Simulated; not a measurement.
# Zr4Cu2, PBE with spin-orbit coupling: a self-consistent calculation at fixed positions

Program: an electronic-structure code (development build), plane waves with its own PAW datasets. The cell is a known structure type with other elements put in, at an estimated volume. It was generated, and needn't be a real material.

## Input

Lengths are in Å, energies in eV and positions fractional. Keys for the starting density, mixing and convergence are left out.

```yaml
crystal:
  lattice:
    - [3.12553996, 3.12553996, 0.0]
    - [4.68831044, 1.56277048, -5.77840808]
    - [1.56277048, 4.68831044, -5.77840808]
  atoms:
    - { symbol: Zr, position: [0.16, 0.17, 0.17] }
    - { symbol: Zr, position: [0.66, 0.67, 0.67] }
    - { symbol: Zr, position: [0.34, 0.33, 0.33] }
    - { symbol: Zr, position: [0.84, 0.83, 0.83] }
    - { symbol: Cu, position: [0.0, 0.0, 0.0], spin: 1, spin_axis: [0.20553, 0.6166, -0.75997] }
    - { symbol: Cu, position: [0.5, 0.5, 0.5], spin: 1, spin_axis: [0.20553, 0.6166, -0.75997] }
kpoints:
  mp_grid: { grid: [5, 4, 4], shift: [0.5, 0.0, 0.0] }
magnetization:
  noncollinear: true
  spin_orbit: true
scf:
  occupations: { method: fermi_dirac, width: 0.0804 }
hamiltonian:
  pseudopotentials: { kind: paw_fr }
  xc: pbe
basis:
  ecutwfc: 420
```

## Result

- Free energy: -29989.6416 eV per cell, -4998.2736 eV per atom (its zero depends on the PAW datasets)
- Energy extrapolated to zero smearing: -29989.6139 eV per cell
- Valence electrons: 86
- k-points at the start of the run: 42
- Spin: spinor wavefunctions, with every site's spin moment under 0.01 μB

Electrons near each atom are the smooth valence density's integral over a sphere (radii in Å: Zr 1.40, Cu 1.40). The spheres may overlap, only waves up to 11 Å⁻¹ are summed, and the values aren't ionic charges.

| Atom | Electrons |
|---|---|
| Zr 1 | 10.24 |
| Zr 2 | 10.24 |
| Zr 3 | 10.24 |
| Zr 4 | 10.24 |
| Cu 5 | 18.48 |
| Cu 6 | 18.48 |

Long-wave Fourier components of the smooth valence density, as its integral over the cell times exp(-iG·r), in electrons:

| h k l | d, Å | Re | Im |
|---|---|---|---|
| 0 1 1 | 5.778 | 14.2 | 0.00 |
| 1 1 2 | 3.017 | 17.8 | 0.00 |
| 1 2 1 | 3.017 | 17.8 | 0.00 |
| 1 0 1 | 3.017 | 17.8 | 0.00 |
| 1 1 0 | 3.017 | 17.8 | 0.00 |
| 0 2 2 | 2.889 | 19.3 | 0.00 |
| 1 2 3 | 2.427 | 43.6 | 0.00 |
| 1 3 2 | 2.427 | 43.6 | 0.00 |
| 1 0 -1 | 2.427 | 43.6 | 0.00 |
| 1 -1 0 | 2.427 | 43.6 | 0.00 |
| 0 1 -1 | 2.210 | 39.6 | 0.00 |
| 2 2 2 | 2.210 | 39.6 | 0.00 |
| 2 3 3 | 2.064 | 16.1 | 0.00 |
| 0 0 2 | 2.064 | 16.2 | 0.00 |

This state isn't known to be the ground state.
